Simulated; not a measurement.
# O6Pb2TeMg, r2SCAN with spin-orbit coupling: a self-consistent calculation at fixed positions

Program: an electronic-structure code (development build), plane waves with its own PAW datasets. The cell is strained, with displaced atoms. It was generated, and needn't be a real material.

## Input

Lengths are in Å, energies in eV and positions fractional. Keys for the starting density, mixing and convergence are left out.

```yaml
crystal:
  lattice:
    - [0.001599, 3.96337, 4.032673]
    - [3.968116, -0.001664, 4.035937]
    - [3.939603, 3.93812, 0.026849]
  atoms:
    - { symbol: O, position: [0.731926, 0.265999, 0.267923] }
    - { symbol: O, position: [0.264015, 0.744048, 0.255835] }
    - { symbol: O, position: [0.260442, 0.741594, 0.743238] }
    - { symbol: O, position: [0.741094, 0.256532, 0.742089] }
    - { symbol: O, position: [0.254734, 0.262384, 0.737349] }
    - { symbol: O, position: [0.73411, 0.750625, 0.256769] }
    - { symbol: Pb, position: [0.242916, 0.258172, 0.244409] }
    - { symbol: Pb, position: [0.754028, 0.746666, 0.753351] }
    - { symbol: Te, position: [0.50349, 0.495389, 0.510463] }
    - { symbol: Mg, position: [0.993362, 0.001638, 0.010725] }
kpoints:
  mp_grid: { grid: [4, 4, 4], shift: [0.5, 0.5, 0.0] }
magnetization:
  noncollinear: true
  spin_orbit: true
scf:
  occupations: { method: fermi_dirac, width: 0.1315 }
hamiltonian:
  pseudopotentials: { kind: paw_fr }
  xc: r2scan
basis:
  ecutwfc: 500
```

## Result

- Free energy: -36095.6624 eV per cell, -3609.5662 eV per atom (its zero depends on the PAW datasets)
- Energy extrapolated to zero smearing: -36095.6624 eV per cell
- Valence electrons: 90
- k-points at the start of the run: 32
- Spin: spinor wavefunctions, with every site's spin moment under 0.01 μB

Electrons near each atom are the smooth valence density's integral over a sphere (radii in Å: O 0.95, Pb 1.40, Te 1.40, Mg 1.40). The spheres may overlap, only waves up to 11 Å⁻¹ are summed, and the values aren't ionic charges.

| Atom | Electrons |
|---|---|
| O 1 | 5.82 |
| O 2 | 5.76 |
| O 3 | 5.79 |
| O 4 | 5.82 |
| O 5 | 5.76 |
| O 6 | 5.76 |
| Pb 7 | 11.77 |
| Pb 8 | 11.77 |
| Te 9 | 15.54 |
| Mg 10 | 9.62 |

Long-wave Fourier components of the smooth valence density, as the integral over the cell of the density times exp(-iG·r), in electrons:

| h k l | d, Å | Re | Im |
|---|---|---|---|
| 0 1 0 | 4.603 | -6.11 | -0.35 |
| 1 1 1 | 4.600 | -6.22 | 0.40 |
| 1 0 0 | 4.598 | -5.47 | 0.55 |
| 0 0 1 | 4.559 | -5.08 | 0.21 |
| 1 1 0 | 4.021 | 10.6 | 0.31 |
| 0 1 1 | 3.953 | 10.7 | -0.45 |
| 1 0 1 | 3.951 | 10.6 | -0.95 |
| 1 2 1 | 2.830 | 20.9 | -0.13 |
| 2 1 1 | 2.827 | 20.9 | -0.78 |
| 0 1 -1 | 2.810 | 20.7 | 1.59 |
| 1 0 -1 | 2.808 | 20.8 | 0.32 |
| 1 -1 0 | 2.804 | 20.7 | 0.63 |
| 1 1 2 | 2.785 | 20.5 | -0.75 |
| 2 2 1 | 2.424 | -0.96 | 0.42 |

This state isn't known to be the ground state.
